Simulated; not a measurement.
# Zn2Ga2PbMg2, PBE: a self-consistent calculation at fixed positions

Program: an electronic-structure code (development build), plane waves with its own PAW datasets. The cell is a stack of two films. It was generated, and needn't be a real material.

## Input

Lengths are in Å, energies in eV and positions fractional. Keys for the starting density, mixing and convergence are left out.

```yaml
crystal:
  lattice:
    - [4.583012, 0.012054, 0.03065]
    - [-2.281067, 4.206368, 0.138312]
    - [0.055232, 0.319688, 8.644907]
  atoms:
    - { symbol: Zn, position: [0.724322, 0.496824, 0.128816] }
    - { symbol: Zn, position: [0.405911, 0.870409, 0.351105] }
    - { symbol: Ga, position: [0.009727, 0.138086, 0.242722] }
    - { symbol: Ga, position: [0.337053, 0.854213, 0.037813] }
    - { symbol: Pb, position: [0.828578, 0.720291, 0.663849] }
    - { symbol: Mg, position: [0.119166, 0.363022, 0.823977] }
    - { symbol: Mg, position: [0.466069, 0.033509, 0.592839] }
kpoints:
  mp_grid: { grid: [5, 4, 2], shift: [0.0, 0.5, 0.0] }
magnetization:
  spin_polarized: false
scf:
  occupations: { method: fermi_dirac }
  lower_state_search: "off"
hamiltonian:
  pseudopotentials: { kind: paw }
  xc: pbe
basis:
  ecutwfc: 420
```

## Result

- Free energy: -29956.2758 eV per cell, -4279.4680 eV per atom (its zero depends on the PAW datasets)
- Energy extrapolated to zero smearing: -29956.2372 eV per cell
- Valence electrons: 84
- k-points at the start of the run: 20
- Spin: not polarised

Electrons near each atom are the smooth valence density's integral over a sphere (radii in Å: Zn 1.40, Ga 1.40, Pb 1.40, Mg 1.40). The spheres may overlap, only waves up to 11 Å⁻¹ are summed, and the values aren't ionic charges.

| Atom | Electrons |
|---|---|
| Zn 1 | 11.03 |
| Zn 2 | 11.20 |
| Ga 3 | 11.77 |
| Ga 4 | 11.79 |
| Pb 5 | 12.20 |
| Mg 6 | 8.76 |
| Mg 7 | 9.16 |

Long-wave Fourier components of the smooth valence density, as its integral over the cell times exp(-iG·r), in electrons:

| h k l | d, Å | Re | Im |
|---|---|---|---|
| 0 0 1 | 8.627 | 3.35 | -8.00 |
| 0 0 2 | 4.314 | -10.9 | -16.2 |
| 0 1 0 | 4.204 | 11.0 | 9.29 |
| 1 0 0 | 4.031 | -2.00 | -3.92 |
| 1 -1 0 | 4.016 | -10.7 | -2.46 |
| 0 1 1 | 3.893 | -14.2 | -11.1 |
| 1 0 1 | 3.719 | 4.12 | -0.88 |
| 1 -1 -1 | 3.675 | -2.41 | -3.50 |
| 0 1 -1 | 3.674 | -9.67 | 5.48 |
| 1 -1 1 | 3.608 | 0.98 | 4.75 |
| 1 0 -1 | 3.589 | 6.79 | -6.93 |
| 0 1 2 | 3.127 | 10.3 | 13.1 |
| 1 0 2 | 3.016 | -1.10 | -2.93 |
| 1 -1 -2 | 2.975 | 5.01 | -6.18 |

This state isn't known to be the ground state.
